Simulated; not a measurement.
# F6CsBr, PBE with spin-orbit coupling: a self-consistent calculation at fixed positions

Program: an electronic-structure code (development build), plane waves with its own PAW datasets. The cell matches entry 1541189 of the Crystallography Open Database, at 1.026 times its volume per atom.

## Input

Lengths are in Å, energies in eV and positions fractional. Keys for the starting density, mixing and convergence are left out.

```yaml
crystal:
  lattice:
    - [5.271807, 0.0, 0.0]
    - [-0.596873, 5.237909, 0.0]
    - [-0.596873, -0.668754, 5.195044]
  atoms:
    - { symbol: F, position: [0.0778, 0.8089, 0.7042] }
    - { symbol: F, position: [0.7042, 0.0778, 0.8089] }
    - { symbol: F, position: [0.8089, 0.7042, 0.0778] }
    - { symbol: F, position: [0.9222, 0.1911, 0.2958] }
    - { symbol: F, position: [0.2958, 0.9222, 0.1911] }
    - { symbol: F, position: [0.1911, 0.2958, 0.9222] }
    - { symbol: Cs, position: [0.5, 0.5, 0.5] }
    - { symbol: Br, position: [0.0, 0.0, 0.0] }
kpoints:
  mp_grid: { grid: [4, 4, 4], shift: [0.5, 0.5, 0.5] }
magnetization:
  noncollinear: true
  spin_orbit: true
scf:
  occupations: { method: fermi_dirac, width: 0.0823 }
hamiltonian:
  pseudopotentials: { kind: paw_fr }
  xc: pbe
basis:
  ecutwfc: 420
```

## Result

- Free energy: -13304.3210 eV per cell, -1663.0401 eV per atom (its zero depends on the PAW datasets)
- Energy extrapolated to zero smearing: -13304.3210 eV per cell
- Valence electrons: 58
- k-points at the start of the run: 12
- Spin: spinor wavefunctions, with every site's spin moment under 0.01 μB

Electrons near each atom are the smooth valence density's integral over a sphere (radii in Å: F 0.96, Cs 1.40, Br 1.40). The spheres may overlap, only waves up to 11 Å⁻¹ are summed, and the values aren't ionic charges.

| Atom | Electrons |
|---|---|
| F 1 | 6.67 |
| F 2 | 6.67 |
| F 3 | 6.67 |
| F 4 | 6.67 |
| F 5 | 6.67 |
| F 6 | 6.67 |
| Cs 7 | 6.69 |
| Br 8 | 7.30 |

Long-wave Fourier components of the smooth valence density, as its integral over the cell times exp(-iG·r), in electrons:

| h k l | d, Å | Re | Im |
|---|---|---|---|
| 0 0 1 | 5.195 | 11.1 | 0.00 |
| 0 1 0 | 5.195 | 11.1 | 0.00 |
| 1 0 0 | 5.195 | 11.1 | 0.00 |
| 0 1 -1 | 3.933 | 7.76 | 0.00 |
| 1 0 -1 | 3.933 | 7.76 | 0.00 |
| 1 -1 0 | 3.933 | 7.76 | 0.00 |
| 0 1 1 | 3.459 | 6.35 | 0.00 |
| 1 0 1 | 3.459 | 6.35 | 0.00 |
| 1 1 0 | 3.459 | 6.35 | 0.00 |
| 1 1 -1 | 3.136 | 4.52 | 0.00 |
| 1 -1 1 | 3.136 | 4.52 | 0.00 |
| 1 -1 -1 | 3.136 | 4.52 | 0.00 |
| 1 1 1 | 2.677 | -26.1 | 0.00 |
| 0 0 2 | 2.598 | -6.31 | 0.00 |

This state isn't known to be the ground state.
